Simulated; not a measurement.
# Ir4Lu4Ge4, PBE: a self-consistent calculation at fixed positions

Program: an electronic-structure code (development build), plane waves with its own PAW datasets. The cell is strained, with displaced atoms. It was generated, and needn't be a real material.

## Input

Lengths are in Å, energies in eV and positions fractional. Keys for the starting density, mixing and convergence are left out.

```yaml
crystal:
  lattice:
    - [6.645636, -0.013898, 0.071387]
    - [-0.00874, 4.263874, -0.003794]
    - [0.080608, -0.006813, 7.826334]
  atoms:
    - { symbol: Ir, position: [0.315477, 0.267901, 0.405135] }
    - { symbol: Ir, position: [0.170913, 0.813538, 0.951183] }
    - { symbol: Ir, position: [0.842862, 0.271515, 0.053027] }
    - { symbol: Ir, position: [0.676392, 0.779509, 0.542022] }
    - { symbol: Lu, position: [0.977439, 0.203564, 0.701617] }
    - { symbol: Lu, position: [0.47091, 0.823623, 0.172396] }
    - { symbol: Lu, position: [0.511802, 0.293169, 0.804516] }
    - { symbol: Lu, position: [0.012467, 0.758458, 0.304542] }
    - { symbol: Ge, position: [0.197392, 0.257286, 0.075324] }
    - { symbol: Ge, position: [0.281522, 0.780662, 0.598177] }
    - { symbol: Ge, position: [0.736439, 0.223745, 0.404661] }
    - { symbol: Ge, position: [0.782137, 0.760024, 0.883296] }
kpoints:
  mp_grid: { grid: [3, 4, 3], shift: [0.5, 0.5, 0.0] }
magnetization:
  spin_polarized: false
scf:
  occupations: { method: fermi_dirac }
  lower_state_search: "off"
hamiltonian:
  pseudopotentials: { kind: paw }
  xc: pbe
basis:
  ecutwfc: 420
```

## Result

- Free energy: -123858.3564 eV per cell, -10321.5297 eV per atom (its zero depends on the PAW datasets)
- Energy extrapolated to zero smearing: -123858.2770 eV per cell
- Valence electrons: 224
- k-points at the start of the run: 18
- Spin: not polarised

Electrons near each atom are the smooth valence density's integral over a sphere (radii in Å: Ir 1.40, Lu 1.40, Ge 1.40). The spheres may overlap, only waves up to 11 Å⁻¹ are summed, and the values aren't ionic charges.

| Atom | Electrons |
|---|---|
| Ir 1 | 15.95 |
| Ir 2 | 16.33 |
| Ir 3 | 16.12 |
| Ir 4 | 16.14 |
| Lu 5 | 23.02 |
| Lu 6 | 23.04 |
| Lu 7 | 22.92 |
| Lu 8 | 23.00 |
| Ge 9 | 13.91 |
| Ge 10 | 13.10 |
| Ge 11 | 13.41 |
| Ge 12 | 13.32 |

Long-wave Fourier components of the smooth valence density, as its integral over the cell times exp(-iG·r), in electrons:

| h k l | d, Å | Re | Im |
|---|---|---|---|
| 0 0 1 | 7.825 | 5.46 | -0.51 |
| 1 0 0 | 6.644 | 6.02 | -1.39 |
| 1 0 1 | 5.118 | -10.2 | -6.80 |
| 1 0 -1 | 5.013 | 13.5 | -4.07 |
| 0 1 0 | 4.264 | 19.1 | -1.61 |
| 0 0 2 | 3.913 | -7.25 | 4.01 |
| 0 1 -1 | 3.747 | -27.9 | 1.17 |
| 0 1 1 | 3.741 | 26.1 | -6.69 |
| 1 -1 0 | 3.595 | -3.48 | -0.76 |
| 1 1 0 | 3.582 | 10.4 | -4.39 |
| 1 0 2 | 3.403 | -12.9 | 2.33 |
| 1 0 -2 | 3.341 | 12.2 | -2.95 |
| 2 0 0 | 3.322 | 8.89 | 6.26 |
| 1 -1 1 | 3.283 | -5.71 | 11.6 |

This state isn't known to be the ground state.
